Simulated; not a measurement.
# TaAl3, PBE: a self-consistent calculation at fixed positions

Program: an electronic-structure code (development build), plane waves with its own PAW datasets. The cell matches entry 4312726 of the Crystallography Open Database, at 0.995 times its volume per atom.

## Input

Lengths are in Å, energies in eV and positions fractional. Keys for the starting density, mixing and convergence are left out.

```yaml
crystal:
  lattice:
    - [0.0, 3.83458, 0.0]
    - [3.83458, 0.0, 0.0]
    - [1.91729, 1.91729, -4.262741]
  atoms:
    - { symbol: Ta, position: [0.5, 0.5, 0.0] }
    - { symbol: Al, position: [0.0, 0.0, 0.0] }
    - { symbol: Al, position: [0.75, 0.25, 0.5] }
    - { symbol: Al, position: [0.25, 0.75, 0.5] }
kpoints:
  mp_grid: { grid: [5, 5, 4], shift: [0.0, 0.0, 0.0] }
magnetization:
  spin_polarized: false
scf:
  occupations: { method: fermi_dirac }
  lower_state_search: "off"
hamiltonian:
  pseudopotentials: { kind: paw }
  xc: pbe
basis:
  ecutwfc: 420
```

## Result

- Free energy: -11546.0109 eV per cell, -2886.5027 eV per atom (its zero depends on the PAW datasets)
- Energy extrapolated to zero smearing: -11545.9964 eV per cell
- Valence electrons: 22
- k-points at the start of the run: 33
- Spin: not polarised

Electrons near each atom are the smooth valence density's integral over a sphere (radii in Å: Ta 1.40, Al 1.40). The spheres may overlap, only waves up to 11 Å⁻¹ are summed, and the values aren't ionic charges.

| Atom | Electrons |
|---|---|
| Ta 1 | 11.34 |
| Al 2 | 2.41 |
| Al 3 | 2.36 |
| Al 4 | 2.36 |

Long-wave Fourier components of the smooth valence density, as its integral over the cell times exp(-iG·r), in electrons:

| h k l | d, Å | Re | Im |
|---|---|---|---|
| 0 0 1 | 4.263 | 7.70 | 0.00 |
| 0 1 0 | 3.497 | -6.90 | 0.00 |
| 0 1 1 | 3.497 | -6.91 | 0.00 |
| 1 0 0 | 3.497 | -6.90 | 0.00 |
| 1 0 1 | 3.497 | -6.91 | 0.00 |
| 1 1 1 | 2.712 | 5.46 | 0.00 |
| 1 -1 0 | 2.712 | 5.46 | 0.00 |
| 1 1 0 | 2.288 | 4.40 | 0.00 |
| 1 1 2 | 2.288 | 4.40 | 0.00 |
| 1 -1 1 | 2.288 | 4.40 | 0.00 |
| 1 -1 -1 | 2.288 | 4.40 | 0.00 |
| 0 1 2 | 2.283 | -4.27 | 0.00 |
| 0 1 -1 | 2.283 | -4.27 | 0.00 |
| 1 0 2 | 2.283 | -4.27 | 0.00 |

This state isn't known to be the ground state.
